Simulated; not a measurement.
# NaClC4F4Ni2, r2SCAN: a self-consistent calculation at fixed positions

Program: an electronic-structure code (development build), plane waves with its own PAW datasets. The cell is a stack of two films. It was generated, and needn't be a real material.

## Input

Lengths are in Å, energies in eV and positions fractional. Keys for the starting density, mixing and convergence are left out.

```yaml
crystal:
  lattice:
    - [4.908365, 1.0e-06, 0.008072]
    - [-1.0e-06, -4.891113, -0.020042]
    - [0.01243, 0.030863, 7.48172]
  atoms:
    - { symbol: Na, position: [0.727263, 0.606416, 0.259606] }
    - { symbol: Cl, position: [0.234139, 0.106713, 0.262294] }
    - { symbol: C, position: [0.23052, 0.355736, 0.395307] }
    - { symbol: C, position: [0.49027, 0.102763, 0.132387] }
    - { symbol: C, position: [0.980318, 0.104468, 0.125856] }
    - { symbol: C, position: [0.236104, 0.850598, 0.395078] }
    - { symbol: F, position: [0.129347, 0.142068, 0.684565] }
    - { symbol: F, position: [0.636593, 0.03338, 0.875048] }
    - { symbol: F, position: [0.511409, 0.529, 0.682064] }
    - { symbol: F, position: [0.026876, 0.638941, 0.874918] }
    - { symbol: Ni, position: [0.824959, 0.833635, 0.68597] }
    - { symbol: Ni, position: [0.323116, 0.331067, 0.873557] }
kpoints:
  mp_grid: { grid: [4, 4, 3], shift: [0.5, 0.5, 0.0] }
magnetization:
  spin_polarized: false
scf:
  occupations: { method: fermi_dirac, width: 0.0122 }
  lower_state_search: "off"
hamiltonian:
  pseudopotentials: { kind: paw }
  xc: r2scan
basis:
  ecutwfc: 500
```

## Result

- Free energy: -18482.2072 eV per cell, -1540.1839 eV per atom (its zero depends on the PAW datasets)
- Energy extrapolated to zero smearing: -18482.2038 eV per cell
- Valence electrons: 96
- k-points at the start of the run: 24
- Spin: not polarised

Electrons near each atom are the smooth valence density's integral over a sphere (radii in Å: Na 1.40, Cl 1.28, C 1.06, F 0.96, Ni 1.38). The spheres may overlap, only waves up to 11 Å⁻¹ are summed, and the values aren't ionic charges.

| Atom | Electrons |
|---|---|
| Na 1 | 8.16 |
| Cl 2 | 8.40 |
| C 3 | 3.73 |
| C 4 | 3.76 |
| C 5 | 3.64 |
| C 6 | 3.68 |
| F 7 | 6.66 |
| F 8 | 6.66 |
| F 9 | 6.67 |
| F 10 | 6.66 |
| Ni 11 | 17.16 |
| Ni 12 | 17.31 |

Long-wave Fourier components of the smooth valence density, as its integral over the cell times exp(-iG·r), in electrons:

| h k l | d, Å | Re | Im |
|---|---|---|---|
| 0 0 1 | 7.481 | 7.59 | 25.6 |
| 1 0 0 | 4.908 | 0.42 | -4.31 |
| 0 1 0 | 4.891 | 3.04 | -2.63 |
| 1 0 1 | 4.110 | -7.60 | -4.18 |
| 0 1 -1 | 4.109 | 0.20 | -13.1 |
| 1 0 -1 | 4.098 | -3.10 | -7.39 |
| 0 1 1 | 4.079 | -4.76 | -12.9 |
| 0 0 2 | 3.741 | -28.7 | 8.50 |
| 1 1 0 | 3.465 | -22.1 | 17.3 |
| 1 -1 0 | 3.465 | 38.4 | -5.05 |
| 1 -1 1 | 3.154 | -15.8 | 19.3 |
| 1 1 -1 | 3.148 | 19.7 | 20.4 |
| 1 1 1 | 3.140 | -35.6 | 6.98 |
| 1 -1 -1 | 3.134 | 2.11 | -19.2 |

This state isn't known to be the ground state.
